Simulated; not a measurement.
# Rh4Ag2As2, r2SCAN with spin-orbit coupling: a self-consistent calculation at fixed positions

Program: an electronic-structure code (development build), plane waves with its own PAW datasets. The cell is a known structure type with other elements put in, at an estimated volume. It was generated, and needn't be a real material.

## Input

Lengths are in Å, energies in eV and positions fractional. Keys for the starting density, mixing and convergence are left out.

```yaml
crystal:
  lattice:
    - [4.095289, 3.429048, 0.0]
    - [4.095289, -3.429048, 0.0]
    - [0.0, 0.0, -5.208798]
  atoms:
    - { symbol: Rh, position: [0.683, 0.963, 0.722], spin: 1, spin_axis: [0.0, 0.0, -1.0] }
    - { symbol: Rh, position: [0.317, 0.037, 0.222], spin: 1, spin_axis: [0.0, 0.0, -1.0] }
    - { symbol: Rh, position: [0.963, 0.683, 0.278], spin: 1, spin_axis: [0.0, 0.0, -1.0] }
    - { symbol: Rh, position: [0.037, 0.317, 0.778], spin: 1, spin_axis: [0.0, 0.0, -1.0] }
    - { symbol: Ag, position: [0.5052, 0.5052, 0.0] }
    - { symbol: Ag, position: [0.4948, 0.4948, 0.5] }
    - { symbol: As, position: [0.2158, 0.7842, 0.75] }
    - { symbol: As, position: [0.7842, 0.2158, 0.25] }
kpoints:
  mp_grid: { grid: [4, 4, 4], shift: [0.0, 0.0, 0.0] }
magnetization:
  noncollinear: true
  spin_orbit: true
scf:
  occupations: { method: fermi_dirac }
hamiltonian:
  pseudopotentials: { kind: paw_fr }
  xc: r2scan
basis:
  ecutwfc: 500
```

## Result

- Free energy: -50544.7526 eV per cell, -6318.0941 eV per atom (its zero depends on the PAW datasets)
- Energy extrapolated to zero smearing: -50544.6061 eV per cell
- Valence electrons: 136
- k-points at the start of the run: 28
- Spin: spinor wavefunctions
- Total spin moment of the cell: about (0.0, 0.0, -0.2) μB

Electrons near each atom are the smooth valence density's integral over a sphere (radii in Å: Rh 1.40, Ag 1.40, As 1.40). The spheres may overlap, only waves up to 11 Å⁻¹ are summed, and the values aren't ionic charges. The spin moments are the program's own, under a smooth weight round each atom that overlaps its neighbours', so an atom can show some of a neighbour's spin and they needn't add up to the total.

| Atom | Electrons | Spin moment (x, y, z), μB |
|---|---|---|
| Rh 1 | 15.87 | 0.00, 0.00, -0.05 |
| Rh 2 | 15.87 | 0.00, 0.00, -0.05 |
| Rh 3 | 15.87 | 0.00, 0.00, -0.05 |
| Rh 4 | 15.87 | 0.00, 0.00, -0.05 |
| Ag 5 | 18.39 | 0.00, 0.00, 0.00 |
| Ag 6 | 18.39 | 0.00, 0.00, 0.00 |
| As 7 | 14.18 | 0.00, 0.00, 0.00 |
| As 8 | 14.18 | 0.00, 0.00, 0.00 |

Long-wave Fourier components of the smooth valence density, as its integral over the cell times exp(-iG·r), in electrons:

| h k l | d, Å | Re | Im |
|---|---|---|---|
| 0 1 0 | 5.258 | -11.0 | 0.00 |
| 1 0 0 | 5.258 | -11.0 | 0.00 |
| 1 1 0 | 4.095 | 21.7 | 0.00 |
| 0 1 1 | 3.700 | -5.30 | -4.07 |
| 0 1 -1 | 3.700 | 5.30 | -4.07 |
| 1 0 1 | 3.700 | 5.30 | -4.07 |
| 1 0 -1 | 3.700 | -5.30 | -4.07 |
| 1 -1 0 | 3.429 | -1.02 | 0.00 |
| 1 1 1 | 3.219 | 0.00 | -8.05 |
| 1 1 -1 | 3.219 | 0.00 | -8.05 |
| 1 -1 1 | 2.864 | -31.7 | 0.00 |
| 1 -1 -1 | 2.864 | 31.7 | 0.00 |
| 0 2 0 | 2.629 | 10.3 | 0.00 |
| 2 0 0 | 2.629 | 10.3 | 0.00 |

This state isn't known to be the ground state.
